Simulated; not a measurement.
# ZnF, PBE: a self-consistent calculation at fixed positions

Program: an electronic-structure code (development build), plane waves with its own PAW datasets. The system is an isolated atom, molecule or cluster in a periodic box.

## Input

Lengths are in Å, energies in eV and positions fractional. Keys for the starting density, mixing and convergence are left out.

```yaml
crystal:
  lattice:
    - [8.504082, 0.0, 0.0]
    - [0.0, 8.104672, 0.0]
    - [0.0, 0.0, 6.483813]
  atoms:
    - { symbol: Zn, position: [0.53468, 0.531268, 0.503667] }
    - { symbol: F, position: [0.549572, 0.828174, 0.482706] }
kpoints:
  mp_grid: { grid: [1, 1, 1], shift: [0.0, 0.0, 0.0] }
magnetization:
  spin_polarized: false
scf:
  occupations: { method: fermi_dirac }
  lower_state_search: "off"
hamiltonian:
  pseudopotentials: { kind: paw }
  xc: pbe
basis:
  ecutwfc: 420
```

## Result

- Free energy: -4124.2796 eV per cell, -2062.1398 eV per atom (its zero depends on the PAW datasets)
- Energy extrapolated to zero smearing: -4124.2053 eV per cell
- Valence electrons: 19
- k-points at the start of the run: 1
- Spin: not polarised

Electrons near each atom are the smooth valence density's integral over a sphere (radii in Å: Zn 1.40, F 0.96). The spheres may overlap, only waves up to 11 Å⁻¹ are summed, and the values aren't ionic charges.

| Atom | Electrons |
|---|---|
| Zn 1 | 10.61 |
| F 2 | 6.50 |

Long-wave Fourier components of the smooth valence density, as its integral over the cell times exp(-iG·r), in electrons:

| h k l | d, Å | Re | Im |
|---|---|---|---|
| 1 0 0 | 8.504 | -17.5 | 4.56 |
| 0 1 0 | 8.105 | -7.33 | 8.41 |
| 0 0 1 | 6.484 | -17.5 | -0.51 |
| 1 1 0 | 5.867 | 4.63 | -8.94 |
| 1 -1 0 | 5.867 | 9.22 | 6.49 |
| 1 0 1 | 5.156 | 16.4 | -3.77 |
| 1 0 -1 | 5.156 | 16.1 | -4.68 |
| 0 1 1 | 5.063 | 7.41 | -8.35 |
| 0 1 -1 | 5.063 | 6.22 | -7.22 |
| 1 1 1 | 4.350 | -4.75 | 9.02 |
| 1 1 -1 | 4.350 | -3.96 | 7.61 |
| 1 -1 1 | 4.350 | -7.91 | -5.67 |
| 1 -1 -1 | 4.350 | -9.29 | -6.36 |
| 2 0 0 | 4.252 | 13.9 | -7.77 |

This state isn't known to be the ground state.
